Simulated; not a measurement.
# Bi2Ba4Sb3, r2SCAN: a self-consistent calculation at fixed positions

Program: an electronic-structure code (development build), plane waves with its own PAW datasets. The cell is a crystal's, with a point defect. It was generated, and needn't be a real material.

## Input

Lengths are in Å, energies in eV and positions fractional. Keys for the starting density, mixing and convergence are left out.

```yaml
crystal:
  lattice:
    - [-2.445306, 3.9366, 5.035357]
    - [7.261031, 3.905442, 5.023224]
    - [2.420368, 3.900078, -5.019094]
  atoms:
    - { symbol: Bi, position: [0.958623, 0.002048, 0.926032] }
    - { symbol: Bi, position: [0.478835, 0.515209, 0.962984] }
    - { symbol: Ba, position: [0.638458, 0.115802, 0.267661] }
    - { symbol: Ba, position: [0.142676, 0.611324, 0.307853] }
    - { symbol: Ba, position: [0.871501, 0.402401, 0.738101] }
    - { symbol: Ba, position: [0.410093, 0.889357, 0.728615] }
    - { symbol: Sb, position: [0.440402, 0.27201, 0.683103] }
    - { symbol: Sb, position: [0.081092, 0.232416, 0.338513] }
    - { symbol: Sb, position: [0.510397, 0.741597, 0.281972] }
kpoints:
  mp_grid: { grid: [3, 2, 3], shift: [0.5, 0.5, 0.0] }
magnetization:
  spin_polarized: false
scf:
  occupations: { method: fermi_dirac }
  lower_state_search: "off"
hamiltonian:
  pseudopotentials: { kind: paw }
  xc: r2scan
basis:
  ecutwfc: 500
```

## Result

- Free energy: -68185.6778 eV per cell, -7576.1864 eV per atom (its zero depends on the PAW datasets)
- Energy extrapolated to zero smearing: -68185.6025 eV per cell
- Valence electrons: 115
- k-points at the start of the run: 9
- Spin: not polarised

Electrons near each atom are the smooth valence density's integral over a sphere (radii in Å: Bi 1.40, Ba 1.40, Sb 1.40). The spheres may overlap, only waves up to 11 Å⁻¹ are summed, and the values aren't ionic charges.

| Atom | Electrons |
|---|---|
| Bi 1 | 12.81 |
| Bi 2 | 12.85 |
| Ba 3 | 7.32 |
| Ba 4 | 7.36 |
| Ba 5 | 7.34 |
| Ba 6 | 7.34 |
| Sb 7 | 13.15 |
| Sb 8 | 13.09 |
| Sb 9 | 13.12 |

Long-wave Fourier components of the smooth valence density, as its integral over the cell times exp(-iG·r), in electrons:

| h k l | d, Å | Re | Im |
|---|---|---|---|
| 0 1 0 | 8.732 | -1.64 | -12.3 |
| 1 1 0 | 6.192 | 13.9 | -8.51 |
| 0 0 1 | 6.167 | 3.98 | -2.99 |
| 1 0 0 | 5.859 | -15.2 | -7.43 |
| 0 1 1 | 5.815 | 12.6 | 9.03 |
| 1 0 -1 | 5.520 | 2.04 | 13.4 |
| 1 1 -1 | 5.024 | 34.6 | -1.31 |
| 0 1 -1 | 4.506 | -11.0 | 8.19 |
| 1 2 0 | 4.505 | 11.4 | 7.79 |
| 1 -1 -1 | 4.374 | -11.3 | -3.57 |
| 0 2 0 | 4.366 | -7.61 | -3.23 |
| 1 -1 0 | 4.138 | 12.7 | 17.3 |
| 0 2 1 | 4.114 | 5.35 | 18.2 |
| 1 1 1 | 3.918 | 11.6 | 10.2 |

This state isn't known to be the ground state.
